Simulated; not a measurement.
# PbLi, BLYP: a self-consistent calculation at fixed positions

Program: an electronic-structure code (development build), plane waves with its own PAW datasets. The cell matches entry 1522614 of the Crystallography Open Database, at 0.978 times its volume per atom.

## Input

Lengths are in Å, energies in eV and positions fractional. Keys for the starting density, mixing and convergence are left out.

```yaml
crystal:
  lattice:
    - [3.496016, 0.0, 0.0]
    - [0.0, 3.496016, 0.0]
    - [0.0, 0.0, 3.496016]
  atoms:
    - { symbol: Pb, position: [0.0, 0.0, 0.0] }
    - { symbol: Li, position: [0.5, 0.5, 0.5] }
kpoints:
  mp_grid: { grid: [5, 5, 5], shift: [0.0, 0.0, 0.0] }
magnetization:
  spin_polarized: false
scf:
  occupations: { method: fermi_dirac }
  lower_state_search: "off"
hamiltonian:
  pseudopotentials: { kind: paw }
  xc: blyp
basis:
  ecutwfc: 420
```

## Result

- Free energy: -12140.0522 eV per cell, -6070.0261 eV per atom (its zero depends on the PAW datasets)
- Energy extrapolated to zero smearing: -12140.0368 eV per cell
- Valence electrons: 17
- k-points at the start of the run: 10
- Spin: not polarised

Electrons near each atom are the smooth valence density's integral over a sphere (radii in Å: Pb 1.40, Li 1.40). The spheres may overlap, only waves up to 11 Å⁻¹ are summed, and the values aren't ionic charges.

| Atom | Electrons |
|---|---|
| Pb 1 | 12.09 |
| Li 2 | 2.63 |

Long-wave Fourier components of the smooth valence density, as its integral over the cell times exp(-iG·r), in electrons:

| h k l | d, Å | Re | Im |
|---|---|---|---|
| 0 0 1 | 3.496 | 6.68 | 0.00 |
| 0 1 0 | 3.496 | 6.68 | 0.00 |
| 1 0 0 | 3.496 | 6.68 | 0.00 |
| 0 1 1 | 2.472 | 7.54 | 0.00 |
| 0 1 -1 | 2.472 | 7.54 | 0.00 |
| 1 0 1 | 2.472 | 7.54 | 0.00 |
| 1 0 -1 | 2.472 | 7.54 | 0.00 |
| 1 1 0 | 2.472 | 7.54 | 0.00 |
| 1 -1 0 | 2.472 | 7.54 | 0.00 |
| 1 1 1 | 2.018 | 2.78 | 0.00 |
| 1 1 -1 | 2.018 | 2.78 | 0.00 |
| 1 -1 1 | 2.018 | 2.78 | 0.00 |
| 1 -1 -1 | 2.018 | 2.78 | 0.00 |
| 0 0 2 | 1.748 | 4.64 | 0.00 |

This state isn't known to be the ground state.
